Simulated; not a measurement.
# Cu4O8H4, PBE +U: a self-consistent calculation at fixed positions

Program: an electronic-structure code (development build), plane waves with its own PAW datasets. The cell is a known structure type with other elements put in, at an estimated volume. It was generated, and needn't be a real material.

## Input

Lengths are in Å, energies in eV and positions fractional. Keys for the starting density, mixing and convergence are left out.

```yaml
crystal:
  lattice:
    - [9.92526228, 0.0, 0.0]
    - [0.0, 4.38587068, 0.0]
    - [0.0, 0.0, 3.01770977]
  atoms:
    - { symbol: Cu, position: [0.0, 0.256, 0.0] }
    - { symbol: Cu, position: [0.5, 0.256, 0.0] }
    - { symbol: Cu, position: [0.25, 0.744, 0.5] }
    - { symbol: Cu, position: [0.75, 0.744, 0.5] }
    - { symbol: O, position: [0.182, 0.469, 0.0] }
    - { symbol: O, position: [0.682, 0.469, 0.0] }
    - { symbol: O, position: [0.432, 0.531, 0.5] }
    - { symbol: O, position: [0.932, 0.531, 0.5] }
    - { symbol: O, position: [0.3335, 0.003, 0.0] }
    - { symbol: O, position: [0.8335, 0.003, 0.0] }
    - { symbol: O, position: [0.0835, 0.997, 0.5] }
    - { symbol: O, position: [0.5835, 0.997, 0.5] }
    - { symbol: H, position: [0.26375, 0.211, 0.0] }
    - { symbol: H, position: [0.76375, 0.211, 0.0] }
    - { symbol: H, position: [0.01375, 0.789, 0.5] }
    - { symbol: H, position: [0.51375, 0.789, 0.5] }
kpoints:
  mp_grid: { grid: [2, 4, 6], shift: [0.5, 0.0, 0.0] }
magnetization:
  spin_polarized: true
scf:
  occupations: { method: fermi_dirac, width: 0.0266 }
hamiltonian:
  pseudopotentials: { kind: paw }
  xc: pbe
  hubbard:
    projectors: all-electron-ortho-atomic
    sites: [{ species: Cu, l: d, u_eff: 4.12 }]
basis:
  ecutwfc: 420
```

## Result

- Free energy: -31088.0598 eV per cell, -1943.0037 eV per atom (its zero depends on the PAW datasets)
- Energy extrapolated to zero smearing: -31088.0597 eV per cell
- Valence electrons: 128
- k-points at the start of the run: 24 (the crystal's symmetry wasn't imposed)
- Spin: collinear
- Total spin moment of the cell: about 0.0 μB

Electrons near each atom are the smooth valence density's integral over a sphere (radii in Å: Cu 1.40, O 0.95, H 0.66). The spheres may overlap, only waves up to 11 Å⁻¹ are summed, and the values aren't ionic charges. The spin moments are the program's own, from other spheres that don't overlap.

| Atom | Electrons | Spin moment, μB |
|---|---|---|
| Cu 1 | 18.93 | 0.73 |
| Cu 2 | 18.93 | 0.73 |
| Cu 3 | 18.93 | -0.73 |
| Cu 4 | 18.93 | -0.73 |
| O 5 | 5.58 | -0.16 |
| O 6 | 5.58 | -0.16 |
| O 7 | 5.58 | 0.16 |
| O 8 | 5.58 | 0.16 |
| O 9 | 5.69 | -0.07 |
| O 10 | 5.69 | -0.07 |
| O 11 | 5.69 | 0.07 |
| O 12 | 5.69 | 0.07 |
| H 13 | 0.79 | 0.00 |
| H 14 | 0.79 | 0.00 |
| H 15 | 0.79 | 0.00 |
| H 16 | 0.79 | 0.00 |

Long-wave Fourier components of the smooth valence density, as its integral over the cell times exp(-iG·r), in electrons:

| h k l | d, Å | Re | Im |
|---|---|---|---|
| 0 1 0 | 4.386 | -1.41 | 0.00 |
| 2 1 0 | 3.286 | -2.02 | -54.9 |
| 2 -1 0 | 3.286 | 2.02 | 54.9 |
| 2 0 1 | 2.578 | 33.5 | 2.12 |
| 2 0 -1 | 2.578 | 33.5 | 2.12 |
| 0 1 1 | 2.486 | 0.00 | -57.3 |
| 0 1 -1 | 2.486 | 0.00 | -57.3 |
| 4 0 0 | 2.481 | 44.1 | 1.27 |
| 2 1 1 | 2.223 | -0.27 | 21.9 |
| 2 1 -1 | 2.223 | -0.27 | 21.9 |
| 2 -1 1 | 2.223 | -0.27 | 21.9 |
| 2 -1 -1 | 2.223 | -0.27 | 21.9 |
| 0 2 0 | 2.193 | -23.7 | 0.00 |
| 4 1 0 | 2.160 | -6.37 | -24.3 |

This state isn't known to be the ground state.
